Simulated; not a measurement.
# YPd2Sn, a composed functional: a self-consistent calculation at fixed positions

Program: an electronic-structure code (development build), plane waves with its own PAW datasets. The cell is strained, with displaced atoms. It was generated, and needn't be a real material.

## Input

Lengths are in Å, energies in eV and positions fractional. Keys for the starting density, mixing and convergence are left out.

```yaml
crystal:
  lattice:
    - [-0.001855, 3.336772, 3.328307]
    - [3.342737, -0.002852, 3.329304]
    - [3.35168, 3.346711, -0.011794]
  atoms:
    - { symbol: "Y", position: [0.514567, 0.506577, 0.496828] }
    - { symbol: Pd, position: [0.258119, 0.238802, 0.255958] }
    - { symbol: Pd, position: [0.748618, 0.742761, 0.763643] }
    - { symbol: Sn, position: [0.002208, 0.999975, 0.990339] }
kpoints:
  mp_grid: { grid: [3, 3, 3], shift: [0, 0, 0] }
magnetization:
  spin_polarized: false
scf:
  occupations: { method: fermi_dirac }
hamiltonian:
  pseudopotentials: { kind: paw }
  xc:
    exchange: pbe
    correlation: pbe
    exx: { coeff: 0.423, omega: 0.305 }
basis:
  ecutwfc: 420
```

## Result

The hybrid ran on the mesh above. Its free energy and density were then corrected to a 5×5×5 mesh, by adding the change that a PBE run showed between the two meshes.

- Free energy: -23842.5695 eV per cell, -5960.6424 eV per atom (its zero depends on the PAW datasets)
- Valence electrons: 61
- k-points at the start of the run: 14
- Spin: not polarised

Electrons near each atom are the smooth valence density's integral over a sphere (radii in Å: Y 1.40, Pd 1.40, Sn 1.40). The spheres may overlap, only waves up to 11 Å⁻¹ are summed, and the values aren't ionic charges.

| Atom | Electrons |
|---|---|
| Y 1 | 8.90 |
| Pd 2 | 17.45 |
| Pd 3 | 17.45 |
| Sn 4 | 12.33 |

Long-wave Fourier components of the smooth valence density, as the integral over the cell of the density times exp(-iG·r), in electrons:

| h k l | d, Å | Re | Im |
|---|---|---|---|
| 0 0 1 | 3.871 | 3.81 | 0.42 |
| 0 1 0 | 3.857 | 3.51 | 0.30 |
| 1 0 0 | 3.856 | 2.36 | 0.50 |
| 1 1 1 | 3.853 | 3.00 | 1.22 |
| 0 1 1 | 3.348 | -10.6 | 0.52 |
| 1 0 1 | 3.343 | -10.6 | 2.11 |
| 1 1 0 | 3.335 | -10.7 | -1.84 |
| 1 1 2 | 2.368 | 28.7 | -1.28 |
| 1 0 -1 | 2.366 | 28.7 | -0.13 |
| 0 1 -1 | 2.365 | 28.6 | 1.62 |
| 1 -1 0 | 2.363 | 28.6 | -1.75 |
| 1 2 1 | 2.359 | 28.6 | 0.34 |
| 2 1 1 | 2.357 | 28.5 | -1.40 |
| 0 1 2 | 2.022 | 1.45 | 0.72 |

This state isn't known to be the ground state.
